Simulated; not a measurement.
# Ni20O4In2Ag2, a composed functional: a self-consistent calculation at fixed positions

Program: an electronic-structure code (development build), plane waves with its own PAW datasets. The cell is a stack of two films. It was generated, and needn't be a real material.

## Input

Lengths are in Å, energies in eV and positions fractional. Keys for the starting density, mixing and convergence are left out.

```yaml
crystal:
  lattice:
    - [2.870685, 0.03125, -0.028949]
    - [1.462404, 2.470683, -0.023805]
    - [-0.451511, -0.16804, 44.632533]
  atoms:
    - { symbol: Ni, position: [0.299753, 0.001831, 0.013357] }
    - { symbol: Ni, position: [0.609877, 0.32593, 0.045486] }
    - { symbol: Ni, position: [0.032987, 0.563137, 0.076483] }
    - { symbol: Ni, position: [0.338886, 0.954627, 0.105917] }
    - { symbol: Ni, position: [0.722707, 0.280395, 0.130664] }
    - { symbol: Ni, position: [0.056097, 0.553844, 0.165563] }
    - { symbol: Ni, position: [0.334605, 0.983657, 0.195813] }
    - { symbol: Ni, position: [0.71236, 0.258258, 0.228799] }
    - { symbol: Ni, position: [0.075493, 0.577588, 0.258762] }
    - { symbol: Ni, position: [0.318266, 0.892377, 0.289065] }
    - { symbol: Ni, position: [0.593698, 0.335904, 0.319538] }
    - { symbol: Ni, position: [0.973862, 0.670382, 0.350167] }
    - { symbol: Ni, position: [0.339572, 0.959751, 0.376427] }
    - { symbol: Ni, position: [0.664042, 0.347301, 0.403801] }
    - { symbol: Ni, position: [0.89026, 0.695171, 0.440655] }
    - { symbol: Ni, position: [0.306449, 0.018066, 0.469337] }
    - { symbol: Ni, position: [0.628577, 0.358498, 0.497438] }
    - { symbol: Ni, position: [0.015904, 0.673155, 0.528141] }
    - { symbol: Ni, position: [0.344884, 0.003796, 0.558552] }
    - { symbol: Ni, position: [0.685789, 0.322385, 0.593719] }
    - { symbol: O, position: [0.917967, 0.924617, 0.966348] }
    - { symbol: O, position: [0.326107, 0.188384, 0.771533] }
    - { symbol: O, position: [0.944949, 0.835638, 0.70869] }
    - { symbol: O, position: [0.242727, 0.177666, 0.89994] }
    - { symbol: In, position: [0.537469, 0.513352, 0.931103] }
    - { symbol: In, position: [0.649278, 0.611512, 0.744074] }
    - { symbol: Ag, position: [0.973867, 0.754045, 0.644127] }
    - { symbol: Ag, position: [0.382117, 0.10934, 0.832679] }
kpoints:
  mp_grid: { grid: [7, 7, 1], shift: [0.5, 0.5, 0.0] }
magnetization:
  spin_polarized: false
scf:
  occupations: { method: cold, width: 0.0315 }
  lower_state_search: "off"
hamiltonian:
  pseudopotentials: { kind: paw }
  xc: { exchange: rpbe, correlation: pbe }
basis:
  ecutwfc: 420
```

## Result

- Free energy: -145544.3900 eV per cell, -5198.0139 eV per atom (its zero depends on the PAW datasets)
- Energy extrapolated to zero smearing: -145544.3907 eV per cell
- Valence electrons: 448
- k-points at the start of the run: 25
- Spin: not polarised

Electrons near each atom are the smooth valence density's integral over a sphere (radii in Å: Ni 1.38, O 0.95, In 1.40, Ag 1.40). The spheres may overlap, only waves up to 11 Å⁻¹ are summed, and the values aren't ionic charges.

| Atom | Electrons |
|---|---|
| Ni 1 | 17.63 |
| Ni 2 | 18.61 |
| Ni 3 | 18.89 |
| Ni 4 | 19.64 |
| Ni 5 | 19.17 |
| Ni 6 | 18.54 |
| Ni 7 | 18.63 |
| Ni 8 | 18.58 |
| Ni 9 | 18.93 |
| Ni 10 | 19.01 |
| Ni 11 | 18.86 |
| Ni 12 | 19.23 |
| Ni 13 | 19.60 |
| Ni 14 | 18.73 |
| Ni 15 | 18.61 |
| Ni 16 | 19.23 |
| Ni 17 | 18.96 |
| Ni 18 | 18.72 |
| Ni 19 | 18.36 |
| Ni 20 | 17.59 |
| O 21 | 5.54 |
| O 22 | 5.76 |
| O 23 | 5.48 |
| O 24 | 5.58 |
| In 25 | 11.89 |
| In 26 | 12.25 |
| Ag 27 | 18.01 |
| Ag 28 | 17.90 |

Long-wave Fourier components of the smooth valence density, as its integral over the cell times exp(-iG·r), in electrons:

| h k l | d, Å | Re | Im |
|---|---|---|---|
| 0 0 1 | 44.625 | -39.0 | -103 |
| 0 0 2 | 22.312 | 24.5 | -20.1 |
| 0 0 3 | 14.875 | -16.8 | -15.7 |
| 0 0 4 | 11.156 | -0.30 | -30.6 |
| 0 0 5 | 8.925 | -3.38 | 1.08 |
| 0 0 6 | 7.438 | -7.36 | -4.67 |
| 0 0 7 | 6.375 | -12.3 | -4.13 |
| 0 0 8 | 5.578 | 5.78 | 3.31 |
| 0 0 9 | 4.958 | -16.6 | -7.35 |
| 0 0 10 | 4.463 | -19.9 | -21.2 |
| 0 0 11 | 4.057 | 24.1 | -44.9 |
| 0 0 12 | 3.719 | 15.3 | -0.92 |
| 0 0 13 | 3.433 | 0.30 | 3.23 |
| 0 0 14 | 3.188 | -8.45 | 1.48 |

This state isn't known to be the ground state.
